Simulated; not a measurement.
# Eu4O4I4, PBE: a self-consistent calculation at fixed positions

Program: an electronic-structure code (development build), plane waves with its own PAW datasets. The cell is strained, with displaced atoms. It was generated, and needn't be a real material.

## Input

Lengths are in Å, energies in eV and positions fractional. Keys for the starting density, mixing and convergence are left out.

```yaml
crystal:
  lattice:
    - [8.432481, -0.099283, -0.057888]
    - [-0.049642, 4.024692, 0.022025]
    - [-0.066587, 0.05067, 9.161042]
  atoms:
    - { symbol: Eu, position: [0.022174, 0.490736, 0.112156] }
    - { symbol: Eu, position: [0.484561, 0.524876, 0.104773] }
    - { symbol: Eu, position: [0.232516, 0.021925, 0.871796] }
    - { symbol: Eu, position: [0.751171, 0.994454, 0.866851] }
    - { symbol: O, position: [0.996257, 0.963333, 0.008551] }
    - { symbol: O, position: [0.501114, 0.008757, 0.988655] }
    - { symbol: O, position: [0.248746, 0.508568, 0.995611] }
    - { symbol: O, position: [0.727728, 0.507826, 0.991802] }
    - { symbol: I, position: [0.011282, 0.521221, 0.681234] }
    - { symbol: I, position: [0.479833, 0.518186, 0.711122] }
    - { symbol: I, position: [0.214548, 0.992172, 0.326731] }
    - { symbol: I, position: [0.747107, 0.949076, 0.318466] }
kpoints:
  mp_grid: { grid: [2, 5, 2], shift: [0.0, 0.5, 0.0] }
magnetization:
  spin_polarized: false
scf:
  occupations: { method: fermi_dirac }
  lower_state_search: "off"
hamiltonian:
  pseudopotentials: { kind: paw }
  xc: pbe
basis:
  ecutwfc: 420
```

## Result

- Free energy: -67379.9190 eV per cell, -5614.9932 eV per atom (its zero depends on the PAW datasets)
- Energy extrapolated to zero smearing: -67378.3865 eV per cell
- Valence electrons: 160
- k-points at the start of the run: 12
- Spin: not polarised

Electrons near each atom are the smooth valence density's integral over a sphere (radii in Å: Eu 1.40, O 0.95, I 1.40). The spheres may overlap, only waves up to 11 Å⁻¹ are summed, and the values aren't ionic charges.

| Atom | Electrons |
|---|---|
| Eu 1 | 14.86 |
| Eu 2 | 14.82 |
| Eu 3 | 14.78 |
| Eu 4 | 14.73 |
| O 5 | 5.69 |
| O 6 | 5.65 |
| O 7 | 5.73 |
| O 8 | 5.62 |
| I 9 | 15.13 |
| I 10 | 15.16 |
| I 11 | 15.12 |
| I 12 | 15.09 |

Long-wave Fourier components of the smooth valence density, as its integral over the cell times exp(-iG·r), in electrons:

| h k l | d, Å | Re | Im |
|---|---|---|---|
| 0 0 1 | 9.160 | 44.5 | 5.02 |
| 1 0 0 | 8.430 | 4.21 | -6.09 |
| 1 0 -1 | 6.247 | -4.97 | 2.20 |
| 1 0 1 | 6.160 | -3.20 | -4.90 |
| 0 0 2 | 4.580 | -11.6 | 6.33 |
| 2 0 0 | 4.215 | 0.50 | -9.50 |
| 1 0 -2 | 4.048 | 3.45 | 1.33 |
| 0 1 0 | 4.024 | -0.54 | 9.05 |
| 1 0 2 | 4.001 | -4.34 | -2.11 |
| 2 0 -1 | 3.849 | 9.73 | -13.2 |
| 2 0 1 | 3.809 | -1.09 | 11.0 |
| 0 1 1 | 3.699 | -1.94 | -14.1 |
| 0 1 -1 | 3.669 | -7.30 | 11.5 |
| 1 -1 0 | 3.666 | 8.85 | 5.83 |

This state isn't known to be the ground state.
